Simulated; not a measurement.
# Pb3Th, a composed functional: a self-consistent calculation at fixed positions

Program: an electronic-structure code (development build), plane waves with its own PAW datasets. The cell is a known structure type with other elements put in, at an estimated volume. It was generated, and needn't be a real material.

## Input

Lengths are in Å, energies in eV and positions fractional. Keys for the starting density, mixing and convergence are left out.

```yaml
crystal:
  lattice:
    - [4.855105, 0.0, 0.0]
    - [0.0, 4.855105, 0.0]
    - [0.0, 0.0, 4.855105]
  atoms:
    - { symbol: Pb, position: [0.0, 0.5, 0.5] }
    - { symbol: Pb, position: [0.5, 0.0, 0.5] }
    - { symbol: Pb, position: [0.5, 0.5, 0.0] }
    - { symbol: Th, position: [0.0, 0.0, 0.0] }
kpoints:
  mp_grid: { grid: [2, 2, 2], shift: [0, 0, 0] }
magnetization:
  spin_polarized: false
scf:
  occupations: { method: fermi_dirac }
hamiltonian:
  pseudopotentials: { kind: paw }
  xc:
    exchange: pbe
    correlation: pbe
    exx: { coeff: 0.449, omega: 0.276 }
basis:
  ecutwfc: 420
```

## Result

The hybrid ran on the mesh above. Its free energy and density were then corrected to a 4×4×4 mesh, by adding the change that a PBE run showed between the two meshes.

- Free energy: -48978.0668 eV per cell, -12244.5167 eV per atom (its zero depends on the PAW datasets)
- Valence electrons: 54
- k-points at the start of the run: 4
- Spin: not polarised

Electrons near each atom are the smooth valence density's integral over a sphere (radii in Å: Pb 1.40, Th 1.40). The spheres may overlap, only waves up to 11 Å⁻¹ are summed, and the values aren't ionic charges.

| Atom | Electrons |
|---|---|
| Pb 1 | 12.10 |
| Pb 2 | 12.10 |
| Pb 3 | 12.10 |
| Th 4 | 8.36 |

Long-wave Fourier components of the smooth valence density, as its integral over the cell times exp(-iG·r), in electrons:

| h k l | d, Å | Re | Im |
|---|---|---|---|
| 0 0 1 | 4.855 | -3.37 | 0.00 |
| 0 1 0 | 4.855 | -3.37 | 0.00 |
| 1 0 0 | 4.855 | -3.37 | 0.00 |
| 0 1 1 | 3.433 | -3.93 | 0.00 |
| 0 1 -1 | 3.433 | -3.93 | 0.00 |
| 1 0 1 | 3.433 | -3.93 | 0.00 |
| 1 0 -1 | 3.433 | -3.93 | 0.00 |
| 1 1 0 | 3.433 | -3.93 | 0.00 |
| 1 -1 0 | 3.433 | -3.93 | 0.00 |
| 1 1 1 | 2.803 | 24.0 | 0.00 |
| 1 1 -1 | 2.803 | 24.0 | 0.00 |
| 1 -1 1 | 2.803 | 24.0 | 0.00 |
| 1 -1 -1 | 2.803 | 24.0 | 0.00 |
| 0 0 2 | 2.428 | 19.5 | 0.00 |

This state isn't known to be the ground state.
